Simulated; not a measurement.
# Br4Be2, HSE06: a self-consistent calculation at fixed positions

Program: an electronic-structure code (development build), plane waves with its own PAW datasets. The cell is strained, with displaced atoms. It was generated, and needn't be a real material.

## Input

Lengths are in Å, energies in eV and positions fractional. Keys for the starting density, mixing and convergence are left out.

```yaml
crystal:
  lattice:
    - [-0.023395, 0.013551, 5.566984]
    - [5.539905, 0.042824, -0.023504]
    - [2.821656, 5.210799, -2.782526]
  atoms:
    - { symbol: Br, position: [0.166138, 0.027268, 0.280363] }
    - { symbol: Br, position: [0.867101, 0.89506, 0.785172] }
    - { symbol: Br, position: [0.400416, 0.364781, 0.74192] }
    - { symbol: Br, position: [0.609397, 0.675798, 0.213967] }
    - { symbol: Be, position: [0.275586, 0.96496, 0.022776] }
    - { symbol: Be, position: [0.764528, 0.030695, 0.976468] }
kpoints:
  mp_grid: { grid: [2, 2, 2], shift: [0, 0, 0] }
magnetization:
  spin_polarized: false
scf:
  occupations: { method: fermi_dirac, width: 0.015 }
hamiltonian:
  pseudopotentials: { kind: paw }
  xc: hse06
basis:
  ecutwfc: 420
```

## Result

The hybrid ran on the mesh above. Its free energy and density were then corrected to a 4×4×4 mesh, by adding the change that a PBE run showed between the two meshes.

- Free energy: -11331.7057 eV per cell, -1888.6176 eV per atom (its zero depends on the PAW datasets)
- Valence electrons: 32
- k-points at the start of the run: 8
- Spin: not polarised

Electrons near each atom are the smooth valence density's integral over a sphere (radii in Å: Br 1.40, Be 1.31). The spheres may overlap, only waves up to 11 Å⁻¹ are summed, and the values aren't ionic charges.

| Atom | Electrons |
|---|---|
| Br 1 | 6.18 |
| Br 2 | 6.24 |
| Br 3 | 6.13 |
| Br 4 | 6.24 |
| Be 5 | 2.20 |
| Be 6 | 2.29 |

Long-wave Fourier components of the smooth valence density, as its integral over the cell times exp(-iG·r), in electrons:

| h k l | d, Å | Re | Im |
|---|---|---|---|
| 0 0 1 | 5.196 | 3.49 | 0.07 |
| 0 1 1 | 4.920 | 6.19 | -0.02 |
| 1 0 0 | 4.917 | -2.19 | -0.38 |
| 1 0 -1 | 4.897 | 1.71 | 1.99 |
| 0 1 0 | 4.857 | 5.46 | 2.91 |
| 1 -1 -1 | 3.943 | 2.15 | -0.51 |
| 1 1 0 | 3.910 | 1.54 | 0.35 |
| 1 -1 -2 | 3.152 | -11.2 | 0.75 |
| 1 1 1 | 3.146 | -12.3 | 0.55 |
| 1 -1 0 | 3.130 | 10.6 | -1.15 |
| 1 1 -1 | 3.103 | 11.7 | 0.19 |
| 0 1 2 | 2.958 | -0.52 | 1.47 |
| 1 0 1 | 2.947 | -1.51 | 1.67 |
| 1 0 -2 | 2.934 | 0.87 | -2.00 |

This state isn't known to be the ground state.
